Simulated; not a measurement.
# Cl3TiO4, PBE0: a self-consistent calculation at fixed positions

Program: an electronic-structure code (development build), plane waves with its own PAW datasets. The cell is a known structure type with other elements put in, at an estimated volume. It was generated, and needn't be a real material.

## Input

Lengths are in Å, energies in eV and positions fractional. Keys for the starting density, mixing and convergence are left out.

```yaml
crystal:
  lattice:
    - [0.0, 5.2423718, 0.0]
    - [5.2423718, 0.0, 0.0]
    - [2.6211859, 2.6211859, -5.12030043]
  atoms:
    - { symbol: Cl, position: [0.5, 0.5, 0.0] }
    - { symbol: Ti, position: [0.0, 0.0, 0.0] }
    - { symbol: Cl, position: [0.25, 0.75, 0.5] }
    - { symbol: Cl, position: [0.75, 0.25, 0.5] }
    - { symbol: O, position: [0.0989, 0.7005, 0.2006] }
    - { symbol: O, position: [0.2995, 0.2995, 0.7994] }
    - { symbol: O, position: [0.7005, 0.0989, 0.2006] }
    - { symbol: O, position: [0.9011, 0.9011, 0.7994] }
kpoints:
  mp_grid: { grid: [2, 2, 2], shift: [0, 0, 0] }
magnetization:
  spin_polarized: false
scf:
  occupations: { method: fermi_dirac }
hamiltonian:
  pseudopotentials: { kind: paw }
  xc: pbe0
basis:
  ecutwfc: 420
```

## Result

The hybrid ran on the mesh above. Its free energy and density were then corrected to a 4×4×4 mesh, by adding the change that a PBE run showed between the two meshes.

- Free energy: -7994.6712 eV per cell, -999.3339 eV per atom (its zero depends on the PAW datasets)
- Valence electrons: 57
- k-points at the start of the run: 4
- Spin: not polarised

Electrons near each atom are the smooth valence density's integral over a sphere (radii in Å: Cl 1.28, Ti 1.40, O 0.95). The spheres may overlap, only waves up to 11 Å⁻¹ are summed, and the values aren't ionic charges.

| Atom | Electrons |
|---|---|
| Cl 1 | 5.79 |
| Ti 2 | 12.69 |
| Cl 3 | 5.82 |
| Cl 4 | 5.82 |
| O 5 | 5.49 |
| O 6 | 5.49 |
| O 7 | 5.49 |
| O 8 | 5.49 |

Long-wave Fourier components of the smooth valence density, as its integral over the cell times exp(-iG·r), in electrons:

| h k l | d, Å | Re | Im |
|---|---|---|---|
| 0 0 1 | 5.120 | 10.6 | 0.00 |
| 0 1 0 | 4.667 | 9.48 | 0.00 |
| 0 1 1 | 4.667 | 9.48 | 0.00 |
| 1 0 0 | 4.667 | 9.48 | 0.00 |
| 1 0 1 | 4.667 | 9.48 | 0.00 |
| 1 1 1 | 3.707 | 6.02 | 0.00 |
| 1 -1 0 | 3.707 | 6.02 | 0.00 |
| 1 1 0 | 3.003 | 17.8 | 15.1 |
| 1 1 2 | 3.003 | 17.8 | -15.1 |
| 1 -1 1 | 3.003 | 17.8 | 15.1 |
| 1 -1 -1 | 3.003 | 17.8 | -15.1 |
| 0 1 2 | 2.861 | 2.29 | 0.00 |
| 0 1 -1 | 2.861 | 2.29 | 0.00 |
| 1 0 2 | 2.861 | 2.29 | 0.00 |

This state isn't known to be the ground state.
